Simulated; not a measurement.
# Cu2Hg2As2Be6, a composed functional +U: a self-consistent calculation at fixed positions

Program: an electronic-structure code (development build), plane waves with its own PAW datasets. The cell is a known structure type with other elements put in, then strained and with its atoms displaced. It was generated, and needn't be a real material.

## Input

Lengths are in Å, energies in eV and positions fractional. Keys for the starting density, mixing and convergence are left out.

```yaml
crystal:
  lattice:
    - [-6.413125, -0.023364, -0.020715]
    - [-1.180254, -4.830075, 2.509302]
    - [-1.146153, 4.808383, 2.484608]
  atoms:
    - { symbol: Cu, position: [0.742827, 0.964415, 0.0125] }
    - { symbol: Cu, position: [0.276278, 0.009337, 0.96799] }
    - { symbol: Hg, position: [0.19581, 0.704616, 0.338432] }
    - { symbol: Hg, position: [0.71384, 0.338386, 0.697721] }
    - { symbol: As, position: [0.718437, 0.652307, 0.362976] }
    - { symbol: As, position: [0.196617, 0.369622, 0.681422] }
    - { symbol: Be, position: [0.606485, 0.408651, 0.449027] }
    - { symbol: Be, position: [0.06307, 0.459472, 0.428835] }
    - { symbol: Be, position: [0.020716, 0.189101, 0.744525] }
    - { symbol: Be, position: [0.520558, 0.737772, 0.172713] }
    - { symbol: Be, position: [0.569473, 0.025455, 0.762865] }
    - { symbol: Be, position: [0.064525, 0.783854, 0.033439] }
kpoints:
  mp_grid: { grid: [3, 4, 4], shift: [0.5, 0.0, 0.0] }
magnetization:
  spin_polarized: false
scf:
  occupations: { method: methfessel_paxton, width: 0.0647 }
  lower_state_search: "off"
hamiltonian:
  pseudopotentials: { kind: paw }
  xc: { exchange: { slater: 0.63, rpw86: 0.37 }, correlation: pbe }
  hubbard:
    projectors: all-electron-ortho-atomic
    sites: [{ species: As, l: p, u_eff: 5.83 }]
basis:
  ecutwfc: 420
```

## Result

- Free energy: -50444.0435 eV per cell, -4203.6703 eV per atom (its zero depends on the PAW datasets)
- Energy extrapolated to zero smearing: -50444.0436 eV per cell
- Valence electrons: 120
- k-points at the start of the run: 26
- Spin: not polarised

Electrons near each atom are the smooth valence density's integral over a sphere (radii in Å: Cu 1.40, Hg 1.40, As 1.40, Be 1.31). The spheres may overlap, only waves up to 11 Å⁻¹ are summed, and the values aren't ionic charges.

| Atom | Electrons |
|---|---|
| Cu 1 | 18.63 |
| Cu 2 | 18.59 |
| Hg 3 | 19.00 |
| Hg 4 | 19.10 |
| As 5 | 14.88 |
| As 6 | 14.89 |
| Be 7 | 3.54 |
| Be 8 | 2.79 |
| Be 9 | 3.18 |
| Be 10 | 2.57 |
| Be 11 | 2.70 |
| Be 12 | 2.56 |

Eigenvalues of the Hubbard occupation matrices (for one spin):

- As 5 4p: 0.83 0.85 0.87
- As 6 4p: 0.81 0.86 0.87

Long-wave Fourier components of the smooth valence density, as its integral over the cell times exp(-iG·r), in electrons:

| h k l | d, Å | Re | Im |
|---|---|---|---|
| 1 0 0 | 5.822 | 0.20 | 1.61 |
| 0 1 -1 | 4.819 | 3.41 | 0.75 |
| 0 1 0 | 4.449 | 4.15 | 5.56 |
| 0 0 1 | 4.430 | 5.85 | 5.57 |
| 1 1 0 | 4.425 | -0.19 | -0.57 |
| 1 0 1 | 4.393 | -7.95 | -2.34 |
| 1 1 -1 | 3.720 | -13.4 | 2.41 |
| 1 -1 1 | 3.704 | 3.18 | 0.99 |
| 1 -1 0 | 3.029 | -6.70 | -4.18 |
| 1 0 -1 | 3.027 | -3.07 | 1.48 |
| 2 1 0 | 3.007 | -6.18 | 11.7 |
| 2 0 1 | 2.992 | -9.15 | 11.0 |
| 2 0 0 | 2.911 | -63.0 | -21.9 |
| 1 1 1 | 2.754 | -2.91 | -0.35 |

This state isn't known to be the ground state.
